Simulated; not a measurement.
# Au2Cd2Os3Hf3, r2SCAN: a self-consistent calculation at fixed positions

Program: an electronic-structure code (development build), plane waves with its own PAW datasets. The cell is a stack of two films. It was generated, and needn't be a real material.

## Input

Lengths are in Å, energies in eV and positions fractional. Keys for the starting density, mixing and convergence are left out.

```yaml
crystal:
  lattice:
    - [3.161334, -0.001862, 0.003747]
    - [-0.001862, 3.171983, 0.000564]
    - [0.019266, 0.002899, 16.266446]
  atoms:
    - { symbol: Au, position: [0.13, 0.878208, 0.145401] }
    - { symbol: Au, position: [0.166892, 0.831463, 0.353504] }
    - { symbol: Cd, position: [0.627598, 0.34669, 0.05808] }
    - { symbol: Cd, position: [0.669519, 0.359457, 0.246409] }
    - { symbol: Os, position: [0.682908, 0.003396, 0.476629] }
    - { symbol: Os, position: [0.658787, 0.014265, 0.653963] }
    - { symbol: Os, position: [0.670567, 0.010043, 0.838387] }
    - { symbol: Hf, position: [0.150412, 0.4439, 0.565858] }
    - { symbol: Hf, position: [0.11146, 0.49762, 0.754141] }
    - { symbol: Hf, position: [0.157311, 0.424125, 0.941496] }
kpoints:
  mp_grid: { grid: [6, 6, 2], shift: [0.5, 0.0, 0.5] }
magnetization:
  spin_polarized: false
scf:
  occupations: { method: fermi_dirac }
  lower_state_search: "off"
hamiltonian:
  pseudopotentials: { kind: paw }
  xc: r2scan
basis:
  ecutwfc: 500
```

## Result

- Free energy: -124253.4894 eV per cell, -12425.3489 eV per atom (its zero depends on the PAW datasets)
- Energy extrapolated to zero smearing: -124253.4165 eV per cell
- Valence electrons: 204
- k-points at the start of the run: 36
- Spin: not polarised

Electrons near each atom are the smooth valence density's integral over a sphere (radii in Å: Au 1.40, Cd 1.40, Os 1.40, Hf 1.40). The spheres may overlap, only waves up to 11 Å⁻¹ are summed, and the values aren't ionic charges.

| Atom | Electrons |
|---|---|
| Au 1 | 18.17 |
| Au 2 | 18.01 |
| Cd 3 | 19.43 |
| Cd 4 | 18.95 |
| Os 5 | 15.08 |
| Os 6 | 15.30 |
| Os 7 | 15.31 |
| Hf 8 | 24.73 |
| Hf 9 | 24.65 |
| Hf 10 | 24.42 |

Long-wave Fourier components of the smooth valence density, as its integral over the cell times exp(-iG·r), in electrons:

| h k l | d, Å | Re | Im |
|---|---|---|---|
| 0 0 1 | 16.266 | 3.88 | 12.7 |
| 0 0 2 | 8.133 | -1.39 | -10.1 |
| 0 0 3 | 5.422 | -4.35 | 7.35 |
| 0 0 4 | 4.067 | 7.30 | -12.0 |
| 0 0 5 | 3.253 | -1.22 | 23.6 |
| 0 1 0 | 3.172 | -24.1 | -19.6 |
| 1 0 0 | 3.161 | 18.6 | -13.3 |
| 0 1 1 | 3.114 | -8.09 | -29.6 |
| 0 1 -1 | 3.113 | -22.7 | 2.22 |
| 1 0 1 | 3.105 | 7.02 | 13.6 |
| 1 0 -1 | 3.102 | -14.0 | -11.6 |
| 0 1 2 | 2.955 | -13.5 | -6.11 |
| 0 1 -2 | 2.955 | 4.33 | -17.7 |
| 1 0 2 | 2.949 | 2.66 | -3.37 |

This state isn't known to be the ground state.
